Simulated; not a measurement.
# Co2CrRh, a composed functional: a self-consistent calculation at fixed positions

Program: an electronic-structure code (development build), plane waves with its own PAW datasets. The cell is a known structure type with other elements put in, then strained and with its atoms displaced. It was generated, and needn't be a real material.

## Input

Lengths are in Å, energies in eV and positions fractional. Keys for the starting density, mixing and convergence are left out.

```yaml
crystal:
  lattice:
    - [0.050958, 2.805248, 2.841723]
    - [2.860582, -0.019744, 2.912426]
    - [2.818856, 2.834224, 0.021982]
  atoms:
    - { symbol: Co, position: [0.233802, 0.251398, 0.277897] }
    - { symbol: Co, position: [0.758797, 0.738535, 0.74849] }
    - { symbol: Cr, position: [0.994846, 0.996834, 0.99456] }
    - { symbol: Rh, position: [0.50219, 0.499265, 0.501729] }
kpoints:
  mp_grid: { grid: [6, 5, 6], shift: [0.5, 0.0, 0.0] }
magnetization:
  spin_polarized: false
scf:
  occupations: { method: fermi_dirac }
  lower_state_search: "off"
hamiltonian:
  pseudopotentials: { kind: paw }
  xc: { exchange: r2scan, correlation: pbe }
basis:
  ecutwfc: 500
```

## Result

- Free energy: -20056.7458 eV per cell, -5014.1864 eV per atom (its zero depends on the PAW datasets)
- Energy extrapolated to zero smearing: -20056.6255 eV per cell
- Valence electrons: 65
- k-points at the start of the run: 90
- Spin: not polarised

Electrons near each atom are the smooth valence density's integral over a sphere (radii in Å: Co 1.39, Cr 1.40, Rh 1.40). The spheres may overlap, only waves up to 11 Å⁻¹ are summed, and the values aren't ionic charges.

| Atom | Electrons |
|---|---|
| Co 1 | 17.19 |
| Co 2 | 17.17 |
| Cr 3 | 13.73 |
| Rh 4 | 16.73 |

Long-wave Fourier components of the smooth valence density, as its integral over the cell times exp(-iG·r), in electrons:

| h k l | d, Å | Re | Im |
|---|---|---|---|
| 0 1 0 | 3.325 | -2.69 | 0.11 |
| 1 1 1 | 3.295 | -0.19 | 1.06 |
| 0 0 1 | 3.261 | -4.00 | 0.67 |
| 1 0 0 | 3.217 | 0.50 | 0.52 |
| 1 1 0 | 2.865 | -5.24 | -0.98 |
| 1 0 1 | 2.829 | -5.29 | 1.82 |
| 0 1 1 | 2.813 | -5.10 | 1.67 |
| 1 2 1 | 2.041 | 32.8 | 0.67 |
| 0 1 -1 | 2.030 | 32.6 | 2.22 |
| 1 1 2 | 1.999 | 31.9 | -1.51 |
| 2 1 1 | 1.996 | 32.1 | 0.46 |
| 1 -1 0 | 1.991 | 32.0 | -0.20 |
| 1 0 -1 | 1.975 | 31.4 | 1.94 |
| 1 2 0 | 1.746 | 0.30 | 0.43 |

This state isn't known to be the ground state.
